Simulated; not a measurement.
# Na4O8Fe4, r2SCAN +U: a self-consistent calculation at fixed positions

Program: an electronic-structure code (development build), plane waves with its own PAW datasets. The cell is a known structure type with other elements put in, at an estimated volume. It was generated, and needn't be a real material.

## Input

Lengths are in Å, energies in eV and positions fractional. Keys for the starting density, mixing and convergence are left out.

```yaml
crystal:
  lattice:
    - [5.32469625, 0.0, 0.0]
    - [0.0, 6.9788583, 0.0]
    - [0.0, 0.0, 5.13100036]
  atoms:
    - { symbol: Na, position: [0.5659, 0.8769, 0.0111] }
    - { symbol: Na, position: [0.4341, 0.1231, 0.5111] }
    - { symbol: Na, position: [0.9341, 0.3769, 0.5111] }
    - { symbol: Na, position: [0.0659, 0.6231, 0.0111] }
    - { symbol: O, position: [0.3847, 0.1649, 0.08] }
    - { symbol: O, position: [0.6153, 0.8351, 0.58] }
    - { symbol: O, position: [0.1153, 0.6649, 0.58] }
    - { symbol: O, position: [0.8847, 0.3351, 0.08] }
    - { symbol: O, position: [0.9636, 0.9136, 0.1584] }
    - { symbol: O, position: [0.0364, 0.0864, 0.6584] }
    - { symbol: O, position: [0.5364, 0.4136, 0.6584] }
    - { symbol: O, position: [0.4636, 0.5864, 0.1584] }
    - { symbol: Fe, position: [0.0633, 0.126, 0.0] }
    - { symbol: Fe, position: [0.9367, 0.874, 0.5] }
    - { symbol: Fe, position: [0.4367, 0.626, 0.5] }
    - { symbol: Fe, position: [0.5633, 0.374, 0.0] }
kpoints:
  mp_grid: { grid: [4, 3, 4], shift: [0.0, 0.0, 0.0] }
magnetization:
  spin_polarized: false
scf:
  occupations: { method: gaussian, width: 0.1609 }
  lower_state_search: "off"
hamiltonian:
  pseudopotentials: { kind: paw }
  xc: r2scan
  hubbard:
    projectors: all-electron-ortho-atomic
    sites: [{ species: Fe, l: d, u_eff: 3.19 }]
basis:
  ecutwfc: 500
```

## Result

- Free energy: -28435.4262 eV per cell, -1777.2141 eV per atom (its zero depends on the PAW datasets)
- Energy extrapolated to zero smearing: -28435.4074 eV per cell
- Valence electrons: 148
- k-points at the start of the run: 18
- Spin: not polarised

Electrons near each atom are the smooth valence density's integral over a sphere (radii in Å: Na 1.40, O 0.95, Fe 1.40). The spheres may overlap, only waves up to 11 Å⁻¹ are summed, and the values aren't ionic charges.

| Atom | Electrons |
|---|---|
| Na 1 | 8.55 |
| Na 2 | 8.55 |
| Na 3 | 8.55 |
| Na 4 | 8.55 |
| O 5 | 5.80 |
| O 6 | 5.80 |
| O 7 | 5.80 |
| O 8 | 5.80 |
| O 9 | 5.81 |
| O 10 | 5.81 |
| O 11 | 5.81 |
| O 12 | 5.81 |
| Fe 13 | 17.37 |
| Fe 14 | 17.37 |
| Fe 15 | 17.37 |
| Fe 16 | 17.37 |

Eigenvalues of the Hubbard occupation matrices (for one spin):

- Fe 13 3d: 0.27 0.31 0.65 0.97 0.98
- Fe 14 3d: 0.27 0.31 0.65 0.97 0.98
- Fe 15 3d: 0.27 0.31 0.65 0.97 0.98
- Fe 16 3d: 0.27 0.31 0.65 0.97 0.98

Long-wave Fourier components of the smooth valence density, as its integral over the cell times exp(-iG·r), in electrons:

| h k l | d, Å | Re | Im |
|---|---|---|---|
| 1 1 0 | 4.233 | 23.9 | 0.00 |
| 1 -1 0 | 4.233 | 23.9 | 0.00 |
| 0 1 1 | 4.134 | 1.97 | -26.2 |
| 0 1 -1 | 4.134 | -1.97 | -26.2 |
| 0 2 0 | 3.489 | -0.28 | 0.00 |
| 1 1 1 | 3.265 | 0.64 | -8.57 |
| 1 1 -1 | 3.265 | -0.64 | -8.57 |
| 1 -1 1 | 3.265 | 0.64 | -8.57 |
| 1 -1 -1 | 3.265 | -0.64 | -8.57 |
| 1 2 0 | 2.919 | -42.0 | 0.00 |
| 1 -2 0 | 2.919 | 42.0 | 0.00 |
| 2 0 0 | 2.662 | 63.6 | 0.00 |
| 0 0 2 | 2.566 | 67.9 | -31.9 |
| 1 2 1 | 2.537 | 15.1 | -43.5 |

This state isn't known to be the ground state.
